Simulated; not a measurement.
# I4As3K, a composed functional: a self-consistent calculation at fixed positions

Program: an electronic-structure code (development build), plane waves with its own PAW datasets. The cell is a known structure type with other elements put in, at an estimated volume, with no exact symmetry. It was generated, and needn't be a real material.

## Input

Lengths are in Å, energies in eV and positions fractional. Keys for the starting density, mixing and convergence are left out.

```yaml
crystal:
  lattice:
    - [2.48424736, 4.16698162, -0.06028745]
    - [-2.51941152, 4.18728373, -0.07292155]
    - [0.04554515, -2.99063978, 13.59715501]
  atoms:
    - { symbol: I, position: [0.130899, 0.086251, 0.27156] }
    - { symbol: I, position: [0.88707, 0.953517, 0.733568] }
    - { symbol: I, position: [0.311754, 0.352612, 0.93904] }
    - { symbol: I, position: [0.697529, 0.738694, 0.119932] }
    - { symbol: As, position: [0.330414, 0.189732, 0.698798] }
    - { symbol: As, position: [0.850877, 0.74461, 0.331703] }
    - { symbol: As, position: [0.055513, 0.967525, 0.000724] }
    - { symbol: K, position: [0.534922, 0.47209, 0.483489] }
kpoints:
  mp_grid: { grid: [4, 4, 2], shift: [0.0, 0.5, 0.5] }
magnetization:
  spin_polarized: false
scf:
  occupations: { method: fermi_dirac, width: 0.0218 }
  lower_state_search: "off"
hamiltonian:
  pseudopotentials: { kind: paw }
  xc: { exchange: { pbe: 0.66, rpw86: 0.34 }, correlation: lda }
basis:
  ecutwfc: 420
```

## Result

- Free energy: -46639.8160 eV per cell, -5829.9770 eV per atom (its zero depends on the PAW datasets)
- Energy extrapolated to zero smearing: -46639.8120 eV per cell
- Valence electrons: 122
- k-points at the start of the run: 16
- Spin: not polarised

Electrons near each atom are the smooth valence density's integral over a sphere (radii in Å: I 1.40, As 1.40, K 1.40). The spheres may overlap, only waves up to 11 Å⁻¹ are summed, and the values aren't ionic charges.

| Atom | Electrons |
|---|---|
| I 1 | 15.07 |
| I 2 | 15.17 |
| I 3 | 15.10 |
| I 4 | 15.10 |
| As 5 | 14.00 |
| As 6 | 13.81 |
| As 7 | 13.69 |
| K 8 | 7.81 |

Long-wave Fourier components of the smooth valence density, as its integral over the cell times exp(-iG·r), in electrons:

| h k l | d, Å | Re | Im |
|---|---|---|---|
| 0 0 1 | 13.548 | 17.7 | -4.89 |
| 0 0 2 | 6.774 | -14.4 | 1.25 |
| 0 0 3 | 4.516 | 34.6 | -7.46 |
| 0 1 0 | 4.275 | 24.1 | 1.73 |
| 1 0 0 | 4.248 | 15.7 | -4.41 |
| 0 1 -1 | 4.231 | -17.1 | -2.77 |
| 1 0 -1 | 4.195 | -7.65 | 0.52 |
| 1 1 -1 | 4.167 | 24.4 | -4.56 |
| 1 1 0 | 4.065 | -12.3 | 10.4 |
| 0 1 1 | 3.937 | 28.6 | 5.52 |
| 1 0 1 | 3.925 | 19.3 | -17.0 |
| 1 1 -2 | 3.905 | 28.9 | -3.85 |
| 0 1 -2 | 3.838 | -29.4 | 8.38 |
| 1 0 -2 | 3.803 | -23.2 | -14.8 |

This state isn't known to be the ground state.
